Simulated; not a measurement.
# EuIn2As2, a composed functional: a self-consistent calculation at fixed positions

Program: an electronic-structure code (development build), plane waves with its own PAW datasets. The cell is strained, with displaced atoms. It was generated, and needn't be a real material.

## Input

Lengths are in Å, energies in eV and positions fractional. Keys for the starting density, mixing and convergence are left out.

```yaml
crystal:
  lattice:
    - [1.990703, 3.592263, -0.002624]
    - [-2.151505, 3.685102, -0.031814]
    - [0.11457, -2.467317, 8.966078]
  atoms:
    - { symbol: Eu, position: [0.455085, 0.483371, 0.478194], spin: 7.0 }
    - { symbol: In, position: [0.666878, 0.724037, 0.124689], spin: 0.0 }
    - { symbol: In, position: [0.293745, 0.303794, 0.881593], spin: 0.0 }
    - { symbol: As, position: [0.103945, 0.069247, 0.271413], spin: 0.0 }
    - { symbol: As, position: [0.86736, 0.924764, 0.725367], spin: 0.0 }
kpoints:
  mp_grid: { grid: [5, 5, 2], shift: [0, 0, 0] }
magnetization:
  spin_polarized: true
scf:
  occupations: { method: cold, width: 0.1871 }
hamiltonian:
  pseudopotentials: { kind: paw }
  xc:
    exchange: pbe
    correlation: pbe
    exx: { coeff: 0.301, omega: 0.129 }
basis:
  ecutwfc: 420
```

## Result

- Free energy: -29691.8169 eV per cell, -5938.3634 eV per atom (its zero depends on the PAW datasets)
- Energy extrapolated to zero smearing: -29691.8174 eV per cell
- Valence electrons: 73
- k-points at the start of the run: 26
- Spin: collinear
- Total spin moment of the cell: about 7.0 μB

Electrons near each atom are the smooth valence density's integral over a sphere (radii in Å: Eu 1.40, In 1.40, As 1.40). The spheres may overlap, only waves up to 11 Å⁻¹ are summed, and the values aren't ionic charges. The spin moments are the program's own, from other spheres that don't overlap.

| Atom | Electrons | Spin moment, μB |
|---|---|---|
| Eu 1 | 14.85 | 6.90 |
| In 2 | 11.41 | 0.00 |
| In 3 | 11.35 | 0.00 |
| As 4 | 14.20 | -0.02 |
| As 5 | 14.05 | -0.04 |

Long-wave Fourier components of the smooth valence density, as the integral over the cell of the density times exp(-iG·r), in electrons:

| h k l | d, Å | Re | Im |
|---|---|---|---|
| 0 0 1 | 8.954 | -2.22 | -2.49 |
| 0 0 2 | 4.477 | -10.6 | 2.96 |
| 0 1 0 | 3.626 | 4.79 | -0.42 |
| 1 1 -1 | 3.607 | 5.89 | -1.00 |
| 0 1 -1 | 3.553 | 3.39 | 0.72 |
| 1 0 0 | 3.503 | -0.85 | -2.44 |
| 1 1 0 | 3.502 | 4.75 | 4.51 |
| 1 0 -1 | 3.408 | 7.91 | 0.42 |
| 1 1 -2 | 3.209 | 6.35 | 0.70 |
| 0 1 1 | 3.197 | 5.87 | 1.30 |
| 1 0 1 | 3.134 | -1.23 | 3.12 |
| 0 1 -2 | 3.053 | -44.9 | 2.43 |
| 1 1 1 | 2.999 | -42.9 | -7.48 |
| 0 0 3 | 2.985 | -10.3 | -3.08 |

This state isn't known to be the ground state.
